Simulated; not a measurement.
# Si6Nb3, a composed functional: a self-consistent calculation at fixed positions

Program: an electronic-structure code (development build), plane waves with its own PAW datasets. The cell matches entry 1539276 of the Crystallography Open Database, at 0.994 times its volume per atom.

## Input

Lengths are in Å, energies in eV and positions fractional. Keys for the starting density, mixing and convergence are left out.

```yaml
crystal:
  lattice:
    - [4.784522, 0.0, 0.0]
    - [-2.392261, 4.143522, 0.0]
    - [0.0, 0.0, 6.575973]
  atoms:
    - { symbol: Si, position: [0.167, 0.334, 0.0] }
    - { symbol: Si, position: [0.833, 0.167, 0.66667] }
    - { symbol: Si, position: [0.666, 0.833, 0.33333] }
    - { symbol: Si, position: [0.833, 0.666, 0.0] }
    - { symbol: Si, position: [0.167, 0.833, 0.66667] }
    - { symbol: Si, position: [0.334, 0.167, 0.33333] }
    - { symbol: Nb, position: [0.5, 0.0, 0.0] }
    - { symbol: Nb, position: [0.5, 0.5, 0.66667] }
    - { symbol: Nb, position: [0.0, 0.5, 0.33333] }
kpoints:
  mp_grid: { grid: [3, 3, 2], shift: [0, 0, 0] }
magnetization:
  spin_polarized: false
scf:
  occupations: { method: fermi_dirac, width: 0.0214 }
hamiltonian:
  pseudopotentials: { kind: paw }
  xc:
    exchange: pbe
    correlation: pbe
    exx: { coeff: 0.246, omega: 0.178 }
basis:
  ecutwfc: 420
```

## Result

The hybrid ran on the mesh above. Its free energy and density were then corrected to a 4×4×3 mesh, by adding the change that a PBE run showed between the two meshes.

- Free energy: -17485.8762 eV per cell, -1942.8751 eV per atom (its zero depends on the PAW datasets)
- Valence electrons: 63
- k-points at the start of the run: 6
- Spin: not polarised

Electrons near each atom are the smooth valence density's integral over a sphere (radii in Å: Si 1.40, Nb 1.40). The spheres may overlap, only waves up to 11 Å⁻¹ are summed, and the values aren't ionic charges.

| Atom | Electrons |
|---|---|
| Si 1 | 3.65 |
| Si 2 | 3.65 |
| Si 3 | 3.65 |
| Si 4 | 3.65 |
| Si 5 | 3.65 |
| Si 6 | 3.65 |
| Nb 7 | 11.62 |
| Nb 8 | 11.62 |
| Nb 9 | 11.62 |

Long-wave Fourier components of the smooth valence density, as its integral over the cell times exp(-iG·r), in electrons:

| h k l | d, Å | Re | Im |
|---|---|---|---|
| 0 1 0 | 4.144 | -6.99 | 0.00 |
| 1 0 0 | 4.144 | -6.99 | 0.00 |
| 1 -1 0 | 4.144 | -6.99 | 0.00 |
| 0 1 1 | 3.506 | 12.8 | 0.00 |
| 0 1 -1 | 3.506 | 12.8 | 0.00 |
| 1 0 1 | 3.506 | -6.42 | -11.1 |
| 1 0 -1 | 3.506 | -6.42 | 11.1 |
| 1 -1 1 | 3.506 | -6.42 | 11.1 |
| 1 -1 -1 | 3.506 | -6.42 | -11.1 |
| 0 1 2 | 2.576 | 9.95 | 0.00 |
| 0 1 -2 | 2.576 | 9.95 | 0.00 |
| 1 0 2 | 2.576 | -4.97 | 8.62 |
| 1 0 -2 | 2.576 | -4.97 | -8.62 |
| 1 -1 2 | 2.576 | -4.97 | -8.62 |

This state isn't known to be the ground state.
